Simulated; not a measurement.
# CrF3K, r2SCAN +U: a self-consistent calculation at fixed positions

Program: an electronic-structure code (development build), plane waves with its own PAW datasets. The cell is a known structure type with other elements put in, at an estimated volume. It was generated, and needn't be a real material.

## Input

Lengths are in Å, energies in eV and positions fractional. Keys for the starting density, mixing and convergence are left out.

```yaml
crystal:
  lattice:
    - [4.18290403, 0.0, 0.0]
    - [0.0, 4.18290403, 0.0]
    - [0.0, 0.0, 4.18290403]
  atoms:
    - { symbol: Cr, position: [0.0, 0.0, 0.0], spin: 4.0 }
    - { symbol: F, position: [0.5, 0.0, 0.0] }
    - { symbol: F, position: [0.0, 0.5, 0.0] }
    - { symbol: F, position: [0.0, 0.0, 0.5] }
    - { symbol: K, position: [0.5, 0.5, 0.5] }
kpoints:
  mp_grid: { grid: [4, 4, 4], shift: [0.0, 0.0, 0.0] }
magnetization:
  spin_polarized: true
scf:
  occupations: { method: fermi_dirac }
hamiltonian:
  pseudopotentials: { kind: paw }
  xc: r2scan
  hubbard:
    projectors: all-electron-ortho-atomic
    sites: [{ species: Cr, l: d, u_eff: 5.49 }]
basis:
  ecutwfc: 500
```

## Result

- Free energy: -7358.5633 eV per cell, -1471.7127 eV per atom (its zero depends on the PAW datasets)
- Energy extrapolated to zero smearing: -7358.5633 eV per cell
- Valence electrons: 44
- k-points at the start of the run: 36 (the crystal's symmetry wasn't imposed)
- Spin: collinear
- Total spin moment of the cell: about 4.0 μB

Electrons near each atom are the smooth valence density's integral over a sphere (radii in Å: Cr 1.40, F 0.96, K 1.40). The spheres may overlap, only waves up to 11 Å⁻¹ are summed, and the values aren't ionic charges. The spin moments are the program's own, from other spheres that don't overlap.

| Atom | Electrons | Spin moment, μB |
|---|---|---|
| Cr 1 | 13.17 | 3.27 |
| F 2 | 6.76 | 0.00 |
| F 3 | 6.77 | 0.04 |
| F 4 | 6.77 | 0.04 |
| K 5 | 7.81 | 0.00 |

Eigenvalues of the Hubbard occupation matrices (spin up; spin down):

- Cr 1 3d: 0.11 0.98 0.99 0.99 0.99; 0.03 0.03 0.03 0.07 0.08

Long-wave Fourier components of the smooth valence density, as its integral over the cell times exp(-iG·r), in electrons:

| h k l | d, Å | Re | Im |
|---|---|---|---|
| 0 0 1 | 4.183 | 10.8 | 0.00 |
| 0 1 0 | 4.183 | 10.8 | 0.00 |
| 1 0 0 | 4.183 | 10.9 | 0.00 |
| 0 1 1 | 2.958 | 8.64 | 0.00 |
| 0 1 -1 | 2.958 | 8.64 | 0.00 |
| 1 0 1 | 2.958 | 8.75 | 0.00 |
| 1 0 -1 | 2.958 | 8.75 | 0.00 |
| 1 1 0 | 2.958 | 8.75 | 0.00 |
| 1 -1 0 | 2.958 | 8.75 | 0.00 |
| 1 1 1 | 2.415 | -10.4 | 0.00 |
| 1 1 -1 | 2.415 | -10.4 | 0.00 |
| 1 -1 1 | 2.415 | -10.4 | 0.00 |
| 1 -1 -1 | 2.415 | -10.4 | 0.00 |
| 0 0 2 | 2.091 | 22.8 | 0.00 |

This state isn't known to be the ground state.
